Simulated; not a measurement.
# Yb2B2S4, a composed functional: a self-consistent calculation at fixed positions

Program: an electronic-structure code (development build), plane waves with its own PAW datasets. The cell is a known structure type with other elements put in, at an estimated volume. It was generated, and needn't be a real material.

## Input

Lengths are in Å, energies in eV and positions fractional. Keys for the starting density, mixing and convergence are left out.

```yaml
crystal:
  lattice:
    - [3.905724, 0.0, 0.0]
    - [0.0, 4.395062, 0.0]
    - [0.0, 0.0, 8.656377]
  atoms:
    - { symbol: Yb, position: [0.25, 0.75, 0.32245] }
    - { symbol: Yb, position: [0.75, 0.25, 0.67755] }
    - { symbol: B, position: [0.75, 0.25, 0.0906] }
    - { symbol: B, position: [0.25, 0.75, 0.9094] }
    - { symbol: S, position: [0.75, 0.75, 0.0557] }
    - { symbol: S, position: [0.25, 0.25, 0.9443] }
    - { symbol: S, position: [0.75, 0.25, 0.3473] }
    - { symbol: S, position: [0.25, 0.75, 0.6527] }
kpoints:
  mp_grid: { grid: [5, 4, 2], shift: [0.0, 0.5, 0.0] }
magnetization:
  spin_polarized: false
scf:
  occupations: { method: fermi_dirac, width: 0.0249 }
  lower_state_search: "off"
hamiltonian:
  pseudopotentials: { kind: paw }
  xc: { exchange: { rpw86: 0.89, slater: 0.11 }, correlation: pbe }
basis:
  ecutwfc: 420
```

## Result

- Free energy: -31599.0538 eV per cell, -3949.8817 eV per atom (its zero depends on the PAW datasets)
- Energy extrapolated to zero smearing: -31599.0491 eV per cell
- Valence electrons: 78
- k-points at the start of the run: 12
- Spin: not polarised

Electrons near each atom are the smooth valence density's integral over a sphere (radii in Å: Yb 1.40, B 1.15, S 1.32). The spheres may overlap, only waves up to 11 Å⁻¹ are summed, and the values aren't ionic charges.

| Atom | Electrons |
|---|---|
| Yb 1 | 22.01 |
| Yb 2 | 22.01 |
| B 3 | 2.43 |
| B 4 | 2.43 |
| S 5 | 5.41 |
| S 6 | 5.41 |
| S 7 | 5.38 |
| S 8 | 5.38 |

Long-wave Fourier components of the smooth valence density, as its integral over the cell times exp(-iG·r), in electrons:

| h k l | d, Å | Re | Im |
|---|---|---|---|
| 0 0 1 | 8.656 | -11.4 | 0.00 |
| 0 0 2 | 4.328 | -18.8 | 0.00 |
| 0 1 1 | 3.919 | 28.2 | 0.00 |
| 0 1 -1 | 3.919 | -28.2 | 0.00 |
| 1 0 1 | 3.560 | -22.6 | 0.00 |
| 1 0 -1 | 3.560 | 22.6 | 0.00 |
| 0 1 2 | 3.084 | -19.9 | 0.00 |
| 0 1 -2 | 3.084 | 19.9 | 0.00 |
| 1 1 0 | 2.920 | 34.8 | 0.00 |
| 1 -1 0 | 2.920 | -34.8 | 0.00 |
| 1 0 2 | 2.900 | 26.1 | 0.00 |
| 1 0 -2 | 2.900 | -26.1 | 0.00 |
| 0 0 3 | 2.885 | 38.5 | 0.00 |
| 1 1 1 | 2.766 | -18.8 | 0.00 |

This state isn't known to be the ground state.
